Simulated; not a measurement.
# TlCe3, r2SCAN: a self-consistent calculation at fixed positions

Program: an electronic-structure code (development build), plane waves with its own PAW datasets. The cell is a known structure type with other elements put in, at an estimated volume. It was generated, and needn't be a real material.

## Input

Lengths are in Å, energies in eV and positions fractional. Keys for the starting density, mixing and convergence are left out.

```yaml
crystal:
  lattice:
    - [5.02994138, 0.0, 0.0]
    - [0.0, 5.02994138, 0.0]
    - [0.0, 0.0, 5.02994138]
  atoms:
    - { symbol: Tl, position: [0.0, 0.0, 0.0] }
    - { symbol: Ce, position: [0.0, 0.5, 0.5] }
    - { symbol: Ce, position: [0.5, 0.0, 0.5] }
    - { symbol: Ce, position: [0.5, 0.5, 0.0] }
kpoints:
  mp_grid: { grid: [4, 4, 4], shift: [0.0, 0.0, 0.0] }
magnetization:
  spin_polarized: false
scf:
  occupations: { method: cold, width: 0.0533 }
  lower_state_search: standard
hamiltonian:
  pseudopotentials: { kind: paw }
  xc: r2scan
basis:
  ecutwfc: 500
```

## Result

- Free energy: -31227.8256 eV per cell, -7806.9564 eV per atom (its zero depends on the PAW datasets)
- Energy extrapolated to zero smearing: -31227.8233 eV per cell
- Valence electrons: 49
- k-points at the start of the run: 10
- Spin: not polarised

Electrons near each atom are the smooth valence density's integral over a sphere (radii in Å: Tl 1.40, Ce 1.40). The spheres may overlap, only waves up to 11 Å⁻¹ are summed, and the values aren't ionic charges.

| Atom | Electrons |
|---|---|
| Tl 1 | 11.37 |
| Ce 2 | 9.34 |
| Ce 3 | 9.34 |
| Ce 4 | 9.34 |

Long-wave Fourier components of the smooth valence density, as its integral over the cell times exp(-iG·r), in electrons:

| h k l | d, Å | Re | Im |
|---|---|---|---|
| 0 0 1 | 5.030 | 2.00 | 0.00 |
| 0 1 0 | 5.030 | 2.00 | 0.00 |
| 1 0 0 | 5.030 | 2.00 | 0.00 |
| 0 1 1 | 3.557 | 2.46 | 0.00 |
| 0 1 -1 | 3.557 | 2.46 | 0.00 |
| 1 0 1 | 3.557 | 2.46 | 0.00 |
| 1 0 -1 | 3.557 | 2.46 | 0.00 |
| 1 1 0 | 3.557 | 2.46 | 0.00 |
| 1 -1 0 | 3.557 | 2.46 | 0.00 |
| 1 1 1 | 2.904 | 19.3 | 0.00 |
| 1 1 -1 | 2.904 | 19.3 | 0.00 |
| 1 -1 1 | 2.904 | 19.3 | 0.00 |
| 1 -1 -1 | 2.904 | 19.3 | 0.00 |
| 0 0 2 | 2.515 | 15.0 | 0.00 |

This state isn't known to be the ground state.
